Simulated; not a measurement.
# Nb2P2S2Ge, PBE with spin-orbit coupling: a self-consistent calculation at fixed positions

Program: an electronic-structure code (development build), plane waves with its own PAW datasets. The cell is a crystal's, with a point defect. It was generated, and needn't be a real material.

## Input

Lengths are in Å, energies in eV and positions fractional. Keys for the starting density, mixing and convergence are left out.

```yaml
crystal:
  lattice:
    - [0.051527, -0.158878, 5.118029]
    - [3.637728, 0.074179, 0.037492]
    - [1.921263, 6.173585, -2.740001]
  atoms:
    - { symbol: Nb, position: [0.60645, 0.908364, 0.259935], spin: 1, spin_axis: [0.2736, 0.87915, -0.39019] }
    - { symbol: Nb, position: [0.377891, 0.145336, 0.759569], spin: 1, spin_axis: [0.2736, 0.87915, -0.39019] }
    - { symbol: P, position: [0.22348, 0.482035, 0.001623] }
    - { symbol: P, position: [0.764057, 0.493226, 0.98804] }
    - { symbol: S, position: [0.227692, 0.775998, 0.442456] }
    - { symbol: S, position: [0.797562, 0.206755, 0.570565] }
    - { symbol: Ge, position: [0.190794, 0.337003, 0.336901] }
kpoints:
  mp_grid: { grid: [4, 5, 3], shift: [0.0, 0.5, 0.5] }
magnetization:
  noncollinear: true
  spin_orbit: true
scf:
  occupations: { method: fermi_dirac, width: 0.0311 }
hamiltonian:
  pseudopotentials: { kind: paw_fr }
  xc: pbe
basis:
  ecutwfc: 420
```

## Result

- Free energy: -16714.3704 eV per cell, -2387.7672 eV per atom (its zero depends on the PAW datasets)
- Energy extrapolated to zero smearing: -16714.3613 eV per cell
- Valence electrons: 62
- k-points at the start of the run: 60
- Spin: spinor wavefunctions, with every site's spin moment under 0.01 μB

Electrons near each atom are the smooth valence density's integral over a sphere (radii in Å: Nb 1.40, P 1.39, S 1.32, Ge 1.40). The spheres may overlap, only waves up to 11 Å⁻¹ are summed, and the values aren't ionic charges.

| Atom | Electrons |
|---|---|
| Nb 1 | 11.32 |
| Nb 2 | 11.42 |
| P 3 | 4.82 |
| P 4 | 4.71 |
| S 5 | 6.30 |
| S 6 | 5.38 |
| Ge 7 | 14.39 |

Long-wave Fourier components of the smooth valence density, as its integral over the cell times exp(-iG·r), in electrons:

| h k l | d, Å | Re | Im |
|---|---|---|---|
| 0 0 1 | 6.044 | -7.66 | -9.99 |
| 1 0 -1 | 4.819 | -2.95 | 7.79 |
| 1 0 0 | 4.601 | -7.59 | -11.6 |
| 0 1 1 | 3.522 | 2.14 | 6.36 |
| 0 1 0 | 3.441 | 2.75 | -11.2 |
| 1 0 -2 | 3.268 | -1.50 | 2.99 |
| 1 0 1 | 3.069 | -3.46 | 1.99 |
| 0 0 2 | 3.022 | -10.7 | 10.2 |
| 1 1 0 | 2.994 | -18.3 | 3.14 |
| 1 -1 -1 | 2.931 | -17.5 | -3.13 |
| 0 1 2 | 2.758 | -4.73 | 1.69 |
| 1 -1 -2 | 2.714 | 0.69 | -7.46 |
| 1 1 -1 | 2.686 | -0.82 | -8.48 |
| 1 1 1 | 2.679 | 1.48 | 7.05 |

This state isn't known to be the ground state.
